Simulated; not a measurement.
# B3BiO6Pt, a composed functional: a self-consistent calculation at fixed positions

Program: an electronic-structure code (development build), plane waves with its own PAW datasets. The cell is a crystal's, with a point defect. It was generated, and needn't be a real material.

## Input

Lengths are in Å, energies in eV and positions fractional. Keys for the starting density, mixing and convergence are left out.

```yaml
crystal:
  lattice:
    - [3.752535, 2.606161, -0.044022]
    - [3.806785, -2.683477, 0.106667]
    - [1.806311, 0.170119, -6.604951]
  atoms:
    - { symbol: B, position: [0.707981, 0.290264, 0.504555] }
    - { symbol: B, position: [0.315334, 0.201598, 0.297909] }
    - { symbol: B, position: [0.803496, 0.698144, 0.691997] }
    - { symbol: Bi, position: [0.992012, 0.001705, 0.000985] }
    - { symbol: O, position: [0.392929, 0.30512, 0.45262] }
    - { symbol: O, position: [0.68556, 0.60833, 0.54418] }
    - { symbol: O, position: [0.497663, 0.089973, 0.130997] }
    - { symbol: O, position: [0.914105, 0.498414, 0.871423] }
    - { symbol: O, position: [0.788543, 0.029513, 0.677849] }
    - { symbol: O, position: [0.978975, 0.207653, 0.313829] }
    - { symbol: Pt, position: [0.620722, 0.560826, 0.168225] }
kpoints:
  mp_grid: { grid: [4, 4, 3], shift: [0.0, 0.0, 0.0] }
magnetization:
  spin_polarized: false
scf:
  occupations: { method: tetrahedron }
  lower_state_search: "off"
hamiltonian:
  pseudopotentials: { kind: paw }
  xc: { exchange: r2scan, correlation: pbesol }
total_charge: -1
basis:
  ecutwfc: 500
```

## Result

- Free energy: -28857.6929 eV per cell, -2623.4266 eV per atom (its zero depends on the PAW datasets)
- Valence electrons: 79
- k-points at the start of the run: 26
- Spin: not polarised

Electrons near each atom are the smooth valence density's integral over a sphere (radii in Å: B 1.15, Bi 1.40, O 0.95, Pt 1.40). The spheres may overlap, only waves up to 11 Å⁻¹ are summed, and the values aren't ionic charges.

| Atom | Electrons |
|---|---|
| B 1 | 4.19 |
| B 2 | 5.09 |
| B 3 | 4.20 |
| Bi 4 | 12.79 |
| O 5 | 5.99 |
| O 6 | 5.95 |
| O 7 | 6.02 |
| O 8 | 5.85 |
| O 9 | 5.91 |
| O 10 | 5.96 |
| Pt 11 | 17.26 |

Long-wave Fourier components of the smooth valence density, as its integral over the cell times exp(-iG·r), in electrons:

| h k l | d, Å | Re | Im |
|---|---|---|---|
| 0 0 1 | 6.612 | 8.98 | -14.4 |
| 0 1 0 | 4.353 | -3.19 | -7.06 |
| 1 0 0 | 4.212 | -0.74 | 21.5 |
| 1 0 1 | 3.912 | 5.35 | 14.6 |
| 0 1 1 | 3.827 | -0.05 | 11.2 |
| 1 1 0 | 3.652 | 5.73 | -11.2 |
| 1 1 1 | 3.614 | -4.78 | -9.83 |
| 0 1 -1 | 3.470 | 11.6 | 0.17 |
| 0 0 2 | 3.306 | 2.88 | -10.8 |
| 1 0 -1 | 3.277 | 9.83 | -11.0 |
| 1 1 -1 | 2.897 | 15.2 | -0.89 |
| 1 0 2 | 2.886 | 15.2 | 11.2 |
| 1 1 2 | 2.841 | 1.65 | 0.99 |
| 0 1 2 | 2.779 | 12.5 | -1.30 |

This state isn't known to be the ground state.
